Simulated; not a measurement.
# Ni2Sb2, HSE06: a self-consistent calculation at fixed positions

Program: an electronic-structure code (development build), plane waves with its own PAW datasets. The cell is strained, with displaced atoms. It was generated, and needn't be a real material.

## Input

Lengths are in Å, energies in eV and positions fractional. Keys for the starting density, mixing and convergence are left out.

```yaml
crystal:
  lattice:
    - [3.985959, 0.002128, -0.002678]
    - [-1.991137, 3.448322, -0.002647]
    - [-0.003494, -0.006005, 5.204807]
  atoms:
    - { symbol: Ni, position: [0.987394, 0.980341, 0.006412], spin: 2.0 }
    - { symbol: Ni, position: [0.015303, 0.001077, 0.508839], spin: 2.0 }
    - { symbol: Sb, position: [0.325674, 0.647723, 0.255159] }
    - { symbol: Sb, position: [0.671413, 0.334668, 0.743133] }
kpoints:
  mp_grid: { grid: [5, 5, 4], shift: [0, 0, 0] }
magnetization:
  spin_polarized: true
scf:
  occupations: { method: gaussian, width: 0.2308 }
hamiltonian:
  pseudopotentials: { kind: paw }
  xc: hse06
basis:
  ecutwfc: 420
```

## Result

- Free energy: -24654.0394 eV per cell, -6163.5098 eV per atom (its zero depends on the PAW datasets)
- Energy extrapolated to zero smearing: -24654.0184 eV per cell
- Valence electrons: 66
- k-points at the start of the run: 51
- Spin: collinear, with every site's spin moment under 0.01 μB

Electrons near each atom are the smooth valence density's integral over a sphere (radii in Å: Ni 1.38, Sb 1.40). The spheres may overlap, only waves up to 11 Å⁻¹ are summed, and the values aren't ionic charges.

| Atom | Electrons |
|---|---|
| Ni 1 | 17.81 |
| Ni 2 | 17.89 |
| Sb 3 | 13.16 |
| Sb 4 | 13.17 |

Long-wave Fourier components of the smooth valence density, as its integral over the cell times exp(-iG·r), in electrons:

| h k l | d, Å | Re | Im |
|---|---|---|---|
| 0 0 1 | 5.205 | -0.91 | 0.24 |
| 1 0 0 | 3.453 | 19.8 | -0.33 |
| 1 -1 0 | 3.450 | 19.6 | -1.51 |
| 0 1 0 | 3.449 | 18.1 | 1.09 |
| 1 0 -1 | 2.880 | 15.3 | 2.22 |
| 0 1 -1 | 2.878 | -14.0 | 0.86 |
| 1 -1 -1 | 2.876 | -14.6 | 1.16 |
| 1 -1 1 | 2.875 | 15.3 | 0.19 |
| 1 0 1 | 2.874 | -14.6 | 2.35 |
| 0 1 1 | 2.872 | 14.5 | 2.85 |
| 0 0 2 | 2.602 | 9.69 | -2.61 |
| 1 0 -2 | 2.081 | 26.4 | 1.87 |
| 0 1 -2 | 2.080 | 28.9 | 3.68 |
| 1 -1 -2 | 2.078 | 28.3 | 0.25 |

This state isn't known to be the ground state.
